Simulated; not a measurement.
# As4Pa2, LDA: a self-consistent calculation at fixed positions

Program: an electronic-structure code (development build), plane waves with its own PAW datasets. The cell is strained, with displaced atoms. It was generated, and needn't be a real material.

## Input

Lengths are in Å, energies in eV and positions fractional. Keys for the starting density, mixing and convergence are left out.

```yaml
crystal:
  lattice:
    - [4.076092, 0.000349, 0.070268]
    - [0.000349, 3.954135, -0.041987]
    - [0.143918, -0.085995, 7.646973]
  atoms:
    - { symbol: As, position: [0.97896, 0.517371, 0.326812] }
    - { symbol: As, position: [0.49758, 0.026571, 0.637249] }
    - { symbol: As, position: [0.939242, 0.015743, 0.993785] }
    - { symbol: As, position: [0.57428, 0.408868, 0.012685] }
    - { symbol: Pa, position: [0.023455, 0.537558, 0.749796] }
    - { symbol: Pa, position: [0.518534, 0.035548, 0.279959] }
kpoints:
  mp_grid: { grid: [5, 5, 3], shift: [0.5, 0.5, 0.5] }
magnetization:
  spin_polarized: false
scf:
  occupations: { method: fermi_dirac, width: 0.1285 }
  lower_state_search: "off"
hamiltonian:
  pseudopotentials: { kind: paw }
  xc: lda
basis:
  ecutwfc: 420
```

## Result

- Free energy: -45655.4480 eV per cell, -7609.2413 eV per atom (its zero depends on the PAW datasets)
- Energy extrapolated to zero smearing: -45655.3187 eV per cell
- Valence electrons: 86
- k-points at the start of the run: 38
- Spin: not polarised

Electrons near each atom are the smooth valence density's integral over a sphere (radii in Å: As 1.40, Pa 1.40). The spheres may overlap, only waves up to 11 Å⁻¹ are summed, and the values aren't ionic charges.

| Atom | Electrons |
|---|---|
| As 1 | 14.33 |
| As 2 | 14.32 |
| As 3 | 14.70 |
| As 4 | 14.71 |
| Pa 5 | 9.85 |
| Pa 6 | 9.97 |

Long-wave Fourier components of the smooth valence density, as its integral over the cell times exp(-iG·r), in electrons:

| h k l | d, Å | Re | Im |
|---|---|---|---|
| 0 0 1 | 7.642 | 10.2 | -2.15 |
| 1 0 0 | 4.074 | 0.26 | 11.0 |
| 0 1 0 | 3.953 | 1.79 | -8.15 |
| 0 0 2 | 3.821 | 1.48 | -0.33 |
| 1 0 1 | 3.650 | 7.18 | 3.72 |
| 0 1 -1 | 3.543 | -0.62 | -13.8 |
| 1 0 -1 | 3.542 | 0.40 | 13.5 |
| 0 1 1 | 3.480 | -2.08 | 1.53 |
| 1 0 2 | 2.839 | -4.86 | 25.6 |
| 1 1 0 | 2.838 | -8.17 | 8.03 |
| 1 -1 0 | 2.836 | -13.8 | -8.85 |
| 0 1 -2 | 2.778 | 8.71 | 7.31 |
| 1 0 -2 | 2.738 | -2.75 | -10.7 |
| 0 1 2 | 2.718 | 2.79 | -20.0 |

This state isn't known to be the ground state.
